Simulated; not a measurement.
# In4Br4Si2NdNi2, r2SCAN: a self-consistent calculation at fixed positions

Program: an electronic-structure code (development build), plane waves with its own PAW datasets. The cell is a stack of two films. It was generated, and needn't be a real material.

## Input

Lengths are in Å, energies in eV and positions fractional. Keys for the starting density, mixing and convergence are left out.

```yaml
crystal:
  lattice:
    - [6.239376, -0.033867, -0.035]
    - [0.756015, 6.215166, -0.028108]
    - [-0.059444, -0.040158, 10.685592]
  atoms:
    - { symbol: In, position: [0.150428, 0.343437, 0.126014] }
    - { symbol: In, position: [0.589357, 0.456237, 0.493406] }
    - { symbol: In, position: [0.760196, 0.837798, 0.250993] }
    - { symbol: In, position: [0.142035, 0.991664, 0.56827] }
    - { symbol: Br, position: [0.240017, 0.947953, 0.188693] }
    - { symbol: Br, position: [0.679999, 0.034798, 0.557097] }
    - { symbol: Br, position: [0.681927, 0.243426, 0.155529] }
    - { symbol: Br, position: [0.123261, 0.422017, 0.501873] }
    - { symbol: Si, position: [0.359601, 0.348977, 0.788113] }
    - { symbol: Si, position: [0.946522, 0.395963, 0.911336] }
    - { symbol: Nd, position: [0.14713, 0.866372, 0.841901] }
    - { symbol: Ni, position: [0.660589, 0.129222, 0.837127] }
    - { symbol: Ni, position: [0.63307, 0.628323, 0.864314] }
kpoints:
  mp_grid: { grid: [3, 3, 2], shift: [0.5, 0.0, 0.5] }
magnetization:
  spin_polarized: false
scf:
  occupations: { method: cold, width: 0.0613 }
  lower_state_search: standard
hamiltonian:
  pseudopotentials: { kind: paw }
  xc: r2scan
basis:
  ecutwfc: 500
```

## Result

- Free energy: -53929.1408 eV per cell, -4148.3954 eV per atom (its zero depends on the PAW datasets)
- Energy extrapolated to zero smearing: -53929.1337 eV per cell
- Valence electrons: 138
- k-points at the start of the run: 9
- Spin: not polarised

Electrons near each atom are the smooth valence density's integral over a sphere (radii in Å: In 1.40, Br 1.40, Si 1.40, Nd 1.40, Ni 1.38). The spheres may overlap, only waves up to 11 Å⁻¹ are summed, and the values aren't ionic charges.

| Atom | Electrons |
|---|---|
| In 1 | 11.37 |
| In 2 | 11.29 |
| In 3 | 11.26 |
| In 4 | 11.32 |
| Br 5 | 6.11 |
| Br 6 | 6.10 |
| Br 7 | 6.08 |
| Br 8 | 6.07 |
| Si 9 | 3.00 |
| Si 10 | 3.07 |
| Nd 11 | 11.40 |
| Ni 12 | 17.28 |
| Ni 13 | 17.22 |

Long-wave Fourier components of the smooth valence density, as its integral over the cell times exp(-iG·r), in electrons:

| h k l | d, Å | Re | Im |
|---|---|---|---|
| 0 0 1 | 10.685 | 10.3 | 18.9 |
| 0 1 0 | 6.219 | 9.36 | -5.99 |
| 1 0 0 | 6.198 | -8.15 | 16.5 |
| 0 1 -1 | 5.393 | 0.67 | -3.55 |
| 1 0 -1 | 5.385 | 4.70 | 18.5 |
| 0 1 1 | 5.357 | -3.94 | 5.97 |
| 0 0 2 | 5.342 | -5.00 | 14.2 |
| 1 0 1 | 5.338 | -8.92 | -5.31 |
| 1 1 0 | 4.667 | 8.95 | -2.10 |
| 1 1 -1 | 4.298 | -11.2 | -21.2 |
| 1 1 1 | 4.256 | -5.43 | 19.7 |
| 1 -1 0 | 4.157 | 12.7 | -5.29 |
| 0 1 -2 | 4.068 | -0.65 | -4.21 |
| 1 0 -2 | 4.067 | 29.1 | 9.11 |

This state isn't known to be the ground state.
